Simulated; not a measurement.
# PtLu, r2SCAN: a self-consistent calculation at fixed positions

Program: an electronic-structure code (development build), plane waves with its own PAW datasets. The cell is a known structure type with other elements put in, at an estimated volume. It was generated, and needn't be a real material.

## Input

Lengths are in Å, energies in eV and positions fractional. Keys for the starting density, mixing and convergence are left out.

```yaml
crystal:
  lattice:
    - [3.462689, 0.0, 0.0]
    - [0.0, 3.462689, 0.0]
    - [0.0, 0.0, 3.462689]
  atoms:
    - { symbol: Pt, position: [0.0, 0.0, 0.0] }
    - { symbol: Lu, position: [0.5, 0.5, 0.5] }
kpoints:
  mp_grid: { grid: [5, 5, 5], shift: [0.5, 0.5, 0.5] }
magnetization:
  spin_polarized: false
scf:
  occupations: { method: fermi_dirac, width: 0.0129 }
  lower_state_search: "off"
hamiltonian:
  pseudopotentials: { kind: paw }
  xc: r2scan
basis:
  ecutwfc: 500
```

## Result

- Free energy: -27283.2977 eV per cell, -13641.6489 eV per atom (its zero depends on the PAW datasets)
- Energy extrapolated to zero smearing: -27283.2975 eV per cell
- Valence electrons: 43
- k-points at the start of the run: 10
- Spin: not polarised

Electrons near each atom are the smooth valence density's integral over a sphere (radii in Å: Pt 1.40, Lu 1.40). The spheres may overlap, only waves up to 11 Å⁻¹ are summed, and the values aren't ionic charges.

| Atom | Electrons |
|---|---|
| Pt 1 | 17.01 |
| Lu 2 | 22.85 |

Long-wave Fourier components of the smooth valence density, as the integral over the cell of the density times exp(-iG·r), in electrons:

| h k l | d, Å | Re | Im |
|---|---|---|---|
| 0 0 1 | 3.463 | -6.20 | 0.00 |
| 0 1 0 | 3.463 | -6.20 | 0.00 |
| 1 0 0 | 3.463 | -6.20 | 0.00 |
| 0 1 1 | 2.449 | 23.7 | 0.00 |
| 0 1 -1 | 2.449 | 23.7 | 0.00 |
| 1 0 1 | 2.449 | 23.7 | 0.00 |
| 1 0 -1 | 2.449 | 23.7 | 0.00 |
| 1 1 0 | 2.449 | 23.7 | 0.00 |
| 1 -1 0 | 2.449 | 23.7 | 0.00 |
| 1 1 1 | 1.999 | -6.33 | 0.00 |
| 1 1 -1 | 1.999 | -6.33 | 0.00 |
| 1 -1 1 | 1.999 | -6.33 | 0.00 |
| 1 -1 -1 | 1.999 | -6.33 | 0.00 |
| 0 0 2 | 1.731 | 15.4 | 0.00 |

This state isn't known to be the ground state.
